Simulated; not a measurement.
# Cu2Si2Lu, HSE06: a self-consistent calculation at fixed positions

Program: an electronic-structure code (development build), plane waves with its own PAW datasets. The cell is a known structure type with other elements put in, at an estimated volume. It was generated, and needn't be a real material.

## Input

Lengths are in Å, energies in eV and positions fractional. Keys for the starting density, mixing and convergence are left out.

```yaml
crystal:
  lattice:
    - [0.0, 4.018117, 0.0]
    - [4.018117, 0.0, 0.0]
    - [2.009059, 2.009059, -4.839625]
  atoms:
    - { symbol: Cu, position: [0.75, 0.25, 0.5], spin: 1.0 }
    - { symbol: Cu, position: [0.25, 0.75, 0.5], spin: 1.0 }
    - { symbol: Si, position: [0.375, 0.375, 0.25], spin: 0.0 }
    - { symbol: Si, position: [0.625, 0.625, 0.75], spin: 0.0 }
    - { symbol: Lu, position: [0.0, 0.0, 0.0], spin: 0.0 }
kpoints:
  mp_grid: { grid: [3, 3, 2], shift: [0, 0, 0] }
magnetization:
  spin_polarized: true
scf:
  occupations: { method: fermi_dirac }
hamiltonian:
  pseudopotentials: { kind: paw }
  xc: hse06
basis:
  ecutwfc: 420
```

## Result

The hybrid ran on the mesh above. Its free energy and density were then corrected to a 5×5×4 mesh, by adding the change that a PBE run showed between the two meshes.

- Free energy: -29255.6800 eV per cell, -5851.1360 eV per atom (its zero depends on the PAW datasets)
- Valence electrons: 71
- k-points at the start of the run: 8
- Spin: collinear, with every site's spin moment under 0.01 μB

Electrons near each atom are the smooth valence density's integral over a sphere (radii in Å: Cu 1.40, Si 1.40, Lu 1.40). The spheres may overlap, only waves up to 11 Å⁻¹ are summed, and the values aren't ionic charges.

| Atom | Electrons |
|---|---|
| Cu 1 | 18.91 |
| Cu 2 | 18.91 |
| Si 3 | 3.62 |
| Si 4 | 3.62 |
| Lu 5 | 22.78 |

Long-wave Fourier components of the smooth valence density, as its integral over the cell times exp(-iG·r), in electrons:

| h k l | d, Å | Re | Im |
|---|---|---|---|
| 0 0 1 | 4.840 | -12.9 | 0.00 |
| 0 1 0 | 3.711 | 16.6 | 0.00 |
| 0 1 1 | 3.711 | 16.6 | 0.00 |
| 1 0 0 | 3.711 | 16.6 | 0.00 |
| 1 0 1 | 3.711 | 16.6 | 0.00 |
| 1 1 1 | 2.841 | -10.2 | 0.00 |
| 1 -1 0 | 2.841 | -10.2 | 0.00 |
| 0 1 2 | 2.516 | 16.1 | 0.00 |
| 1 0 2 | 2.516 | 16.1 | 0.00 |
| 0 1 -1 | 2.516 | 16.0 | 0.00 |
| 1 0 -1 | 2.516 | 16.0 | 0.00 |
| 1 1 0 | 2.450 | 41.2 | 0.00 |
| 1 1 2 | 2.450 | 41.2 | 0.00 |
| 1 -1 1 | 2.450 | 41.2 | 0.00 |

This state isn't known to be the ground state.
